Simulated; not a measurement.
# Cu5Er, PBE +U: a self-consistent calculation at fixed positions

Program: an electronic-structure code (development build), plane waves with its own PAW datasets. The cell is strained, with displaced atoms. It was generated, and needn't be a real material.

## Input

Lengths are in Å, energies in eV and positions fractional. Keys for the starting density, mixing and convergence are left out.

```yaml
crystal:
  lattice:
    - [0.01599, 3.537032, 3.531173]
    - [3.535862, 0.017505, 3.529658]
    - [3.525152, 3.524807, 0.028215]
  atoms:
    - { symbol: Cu, position: [0.637375, 0.614077, 0.62653], spin: 1.0 }
    - { symbol: Cu, position: [0.110974, 0.669513, 0.598171], spin: -1.0 }
    - { symbol: Cu, position: [0.684805, 0.585125, 0.110649], spin: 1.0 }
    - { symbol: Cu, position: [0.615569, 0.096351, 0.640632], spin: -1.0 }
    - { symbol: Cu, position: [0.267836, 0.255914, 0.239151], spin: 1.0 }
    - { symbol: Er, position: [0.978245, 0.016575, 0.007594], spin: -3.0 }
kpoints:
  mp_grid: { grid: [5, 5, 5], shift: [0.0, 0.0, 0.0] }
magnetization:
  spin_polarized: true
scf:
  occupations: { method: fermi_dirac }
hamiltonian:
  pseudopotentials: { kind: paw }
  xc: pbe
  hubbard:
    projectors: all-electron-ortho-atomic
    sites:
      - { species: Cu, l: d, u: 6.39, j: 0.77 }
      - { species: Er, l: f, u: 2.94, j: 0.66 }
basis:
  ecutwfc: 420
```

## Result

- Free energy: -45211.1407 eV per cell, -7535.1901 eV per atom (its zero depends on the PAW datasets)
- Energy extrapolated to zero smearing: -45211.0482 eV per cell
- Valence electrons: 117
- k-points at the start of the run: 63
- Spin: collinear
- Total spin moment of the cell: about -3.0 μB

Electrons near each atom are the smooth valence density's integral over a sphere (radii in Å: Cu 1.40, Er 1.40). The spheres may overlap, only waves up to 11 Å⁻¹ are summed, and the values aren't ionic charges. The spin moments are the program's own, from other spheres that don't overlap.

| Atom | Electrons | Spin moment, μB |
|---|---|---|
| Cu 1 | 18.73 | -0.01 |
| Cu 2 | 18.76 | -0.01 |
| Cu 3 | 18.79 | -0.01 |
| Cu 4 | 18.78 | -0.01 |
| Cu 5 | 18.30 | -0.01 |
| Er 6 | 19.87 | -2.88 |

Long-wave Fourier components of the smooth valence density, as its integral over the cell times exp(-iG·r), in electrons:

| h k l | d, Å | Re | Im |
|---|---|---|---|
| 1 1 1 | 4.089 | -3.49 | -8.11 |
| 1 0 0 | 4.064 | -1.82 | 13.8 |
| 0 1 0 | 4.062 | -4.57 | 5.94 |
| 0 0 1 | 4.045 | -4.52 | 6.13 |
| 0 1 1 | 3.522 | -7.31 | -3.72 |
| 1 0 1 | 3.522 | -1.39 | 1.02 |
| 1 1 0 | 3.516 | -2.47 | 2.24 |
| 2 1 1 | 2.499 | 24.2 | -3.28 |
| 1 2 1 | 2.498 | 25.4 | -9.01 |
| 1 1 2 | 2.492 | 25.6 | 1.18 |
| 1 -1 0 | 2.489 | 23.7 | -10.9 |
| 1 0 -1 | 2.479 | 26.5 | 8.06 |
| 0 1 -1 | 2.478 | 24.9 | -12.5 |
| 2 1 2 | 2.131 | 23.1 | -29.7 |

This state isn't known to be the ground state. An open f shell has many self-consistent states, and a run often ends in a higher one.
